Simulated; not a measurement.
# Mg2CaBi2, PBE: a self-consistent calculation at fixed positions

Program: an electronic-structure code (development build), plane waves with its own PAW datasets. The cell is a crystal's, with a point defect. It was generated, and needn't be a real material.

## Input

Lengths are in Å, energies in eV and positions fractional. Keys for the starting density, mixing and convergence are left out.

```yaml
crystal:
  lattice:
    - [4.746055, -0.006065, 0.029282]
    - [-2.37828, 4.0161, 0.057033]
    - [0.047431, 0.134057, 7.68468]
  atoms:
    - { symbol: Mg, position: [0.936178, 0.932025, 0.017893] }
    - { symbol: Ca, position: [0.308165, 0.680376, 0.654019] }
    - { symbol: Mg, position: [0.666116, 0.378806, 0.380224] }
    - { symbol: Bi, position: [0.435986, 0.703779, 0.219682] }
    - { symbol: Bi, position: [0.741326, 0.430899, 0.78768] }
kpoints:
  mp_grid: { grid: [5, 5, 3], shift: [0.0, 0.0, 0.5] }
magnetization:
  spin_polarized: false
scf:
  occupations: { method: fermi_dirac }
  lower_state_search: "off"
hamiltonian:
  pseudopotentials: { kind: paw }
  xc: pbe
basis:
  ecutwfc: 420
```

## Result

- Free energy: -30457.3255 eV per cell, -6091.4651 eV per atom (its zero depends on the PAW datasets)
- Energy extrapolated to zero smearing: -30457.3215 eV per cell
- Valence electrons: 60
- k-points at the start of the run: 38
- Spin: not polarised

Electrons near each atom are the smooth valence density's integral over a sphere (radii in Å: Mg 1.40, Ca 1.40, Bi 1.40). The spheres may overlap, only waves up to 11 Å⁻¹ are summed, and the values aren't ionic charges.

| Atom | Electrons |
|---|---|
| Mg 1 | 8.91 |
| Ca 2 | 8.66 |
| Mg 3 | 8.92 |
| Bi 4 | 13.09 |
| Bi 5 | 13.16 |

Long-wave Fourier components of the smooth valence density, as its integral over the cell times exp(-iG·r), in electrons:

| h k l | d, Å | Re | Im |
|---|---|---|---|
| 0 0 1 | 7.681 | 3.12 | -0.17 |
| 1 -1 0 | 4.090 | -3.75 | -2.24 |
| 1 0 0 | 4.079 | -9.38 | 9.91 |
| 0 1 0 | 4.011 | -13.8 | 9.62 |
| 0 0 2 | 3.840 | -12.6 | 0.68 |
| 1 0 1 | 3.646 | 6.16 | 11.2 |
| 1 -1 -1 | 3.621 | 1.30 | 8.05 |
| 0 1 1 | 3.608 | 14.7 | -0.58 |
| 1 -1 1 | 3.599 | 19.3 | -3.43 |
| 1 0 -1 | 3.561 | 12.2 | -5.00 |
| 0 1 -1 | 3.505 | 5.20 | 9.26 |
| 1 0 2 | 2.837 | -1.12 | 0.23 |
| 0 1 2 | 2.824 | 28.4 | -9.44 |
| 1 -1 -2 | 2.810 | -5.00 | -2.10 |

This state isn't known to be the ground state.
